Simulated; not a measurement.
# F4K2Cu, r2SCAN: a self-consistent calculation at fixed positions

Program: an electronic-structure code (development build), plane waves with its own PAW datasets. The cell is a slab in vacuum. It was generated, and needn't be a real material.

## Input

Lengths are in Å, energies in eV and positions fractional. Keys for the starting density, mixing and convergence are left out.

```yaml
crystal:
  lattice:
    - [4.050936, 0.0, 0.0]
    - [2.039615, 6.610674, 0.0]
    - [0.0, 0.0, 20.13900224]
  atoms:
    - { symbol: F, position: [0.454963, 0.09086, 0.51958563] }
    - { symbol: F, position: [0.952096, 0.035237, 0.42206659] }
    - { symbol: K, position: [0.254396, 0.477843, 0.57793341] }
    - { symbol: K, position: [0.667778, 0.747698, 0.43993332] }
    - { symbol: Cu, position: [0.011701, 0.10156, 0.5309403] }
    - { symbol: F, position: [0.146269, 0.835977, 0.54414766] }
    - { symbol: F, position: [0.809469, 0.398502, 0.48747613] }
kpoints:
  mp_grid: { grid: [5, 3, 1], shift: [0.5, 0.0, 0.0] }
magnetization:
  spin_polarized: false
scf:
  occupations: { method: fermi_dirac }
  lower_state_search: "off"
hamiltonian:
  pseudopotentials: { kind: paw }
  xc: r2scan
efield:
  axis: 3
  dipole_correction: true
  amplitude: -0.184
basis:
  ecutwfc: 500
```

## Result

- Free energy: -12957.1928 eV per cell, -1851.0275 eV per atom (its zero depends on the PAW datasets)
- Energy extrapolated to zero smearing: -12957.1208 eV per cell
- Valence electrons: 65
- k-points at the start of the run: 8
- Spin: not polarised

Electrons near each atom are the smooth valence density's integral over a sphere (radii in Å: F 0.96, K 1.40, Cu 1.40). The spheres may overlap, only waves up to 11 Å⁻¹ are summed, and the values aren't ionic charges.

| Atom | Electrons |
|---|---|
| F 1 | 6.72 |
| F 2 | 6.63 |
| K 3 | 7.84 |
| K 4 | 7.83 |
| Cu 5 | 19.02 |
| F 6 | 6.76 |
| F 7 | 6.67 |

Long-wave Fourier components of the smooth valence density, as its integral over the cell times exp(-iG·r), in electrons:

| h k l | d, Å | Re | Im |
|---|---|---|---|
| 0 0 1 | 20.139 | -61.3 | 3.32 |
| 0 0 2 | 10.069 | 51.2 | -6.52 |
| 0 0 3 | 6.713 | -37.2 | 9.51 |
| 0 1 0 | 6.611 | 17.1 | -7.45 |
| 0 1 1 | 6.281 | -13.7 | 5.87 |
| 0 1 -1 | 6.281 | -19.7 | 9.40 |
| 0 1 2 | 5.526 | 9.83 | -6.09 |
| 0 1 -2 | 5.526 | 20.8 | -10.2 |
| 0 0 4 | 5.035 | 22.2 | -12.2 |
| 0 1 3 | 4.710 | -5.87 | 8.92 |
| 0 1 -3 | 4.710 | -20.4 | 8.74 |
| 0 0 5 | 4.028 | -9.20 | 14.6 |
| 0 1 4 | 4.005 | 2.11 | -14.1 |
| 0 1 -4 | 4.005 | 18.3 | -4.98 |

This state isn't known to be the ground state.
